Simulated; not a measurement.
# La2Hg4, r2SCAN: a self-consistent calculation at fixed positions

Program: an electronic-structure code (development build), plane waves with its own PAW datasets. The cell is strained, with displaced atoms. It was generated, and needn't be a real material.

## Input

Lengths are in Å, energies in eV and positions fractional. Keys for the starting density, mixing and convergence are left out.

```yaml
crystal:
  lattice:
    - [2.616088, 4.417309, 0.014173]
    - [-2.592392, 4.415643, 3.587405]
    - [2.62761, -4.411946, 3.60703]
  atoms:
    - { symbol: La, position: [0.028602, 0.009909, 0.021432] }
    - { symbol: La, position: [0.008914, 0.554422, 0.522468] }
    - { symbol: Hg, position: [0.346626, 0.406771, 0.117295] }
    - { symbol: Hg, position: [0.268252, 0.941155, 0.618937] }
    - { symbol: Hg, position: [0.64978, 0.104808, 0.412698] }
    - { symbol: Hg, position: [0.675709, 0.556195, 0.948449] }
kpoints:
  mp_grid: { grid: [4, 3, 3], shift: [0.5, 0.0, 0.5] }
magnetization:
  spin_polarized: false
scf:
  occupations: { method: gaussian, width: 0.0397 }
  lower_state_search: "off"
hamiltonian:
  pseudopotentials: { kind: paw }
  xc: r2scan
basis:
  ecutwfc: 500
```

## Result

- Free energy: -67843.2451 eV per cell, -11307.2075 eV per atom (its zero depends on the PAW datasets)
- Energy extrapolated to zero smearing: -67843.2439 eV per cell
- Valence electrons: 102
- k-points at the start of the run: 18
- Spin: not polarised

Electrons near each atom are the smooth valence density's integral over a sphere (radii in Å: La 1.40, Hg 1.40). The spheres may overlap, only waves up to 11 Å⁻¹ are summed, and the values aren't ionic charges.

| Atom | Electrons |
|---|---|
| La 1 | 8.18 |
| La 2 | 8.17 |
| Hg 3 | 18.70 |
| Hg 4 | 18.68 |
| Hg 5 | 18.69 |
| Hg 6 | 18.64 |

Long-wave Fourier components of the smooth valence density, as its integral over the cell times exp(-iG·r), in electrons:

| h k l | d, Å | Re | Im |
|---|---|---|---|
| 0 0 1 | 5.638 | 1.78 | -3.33 |
| 0 1 0 | 5.596 | -0.39 | -5.77 |
| 1 0 0 | 4.500 | -14.5 | -3.43 |
| 0 1 -1 | 4.495 | -16.1 | -5.81 |
| 1 1 -1 | 4.415 | -23.1 | -10.8 |
| 1 1 0 | 4.189 | 6.77 | 1.49 |
| 1 0 -1 | 4.167 | -8.09 | -3.76 |
| 0 1 1 | 3.597 | -46.4 | 6.00 |
| 1 0 1 | 3.099 | -0.11 | 9.12 |
| 1 -1 0 | 3.077 | 3.07 | -13.4 |
| 1 1 -2 | 3.036 | 4.83 | -1.09 |
| 1 2 -1 | 3.031 | -4.70 | 7.15 |
| 1 1 1 | 2.822 | 30.9 | -5.02 |
| 0 0 2 | 2.819 | 23.5 | -7.81 |

This state isn't known to be the ground state.
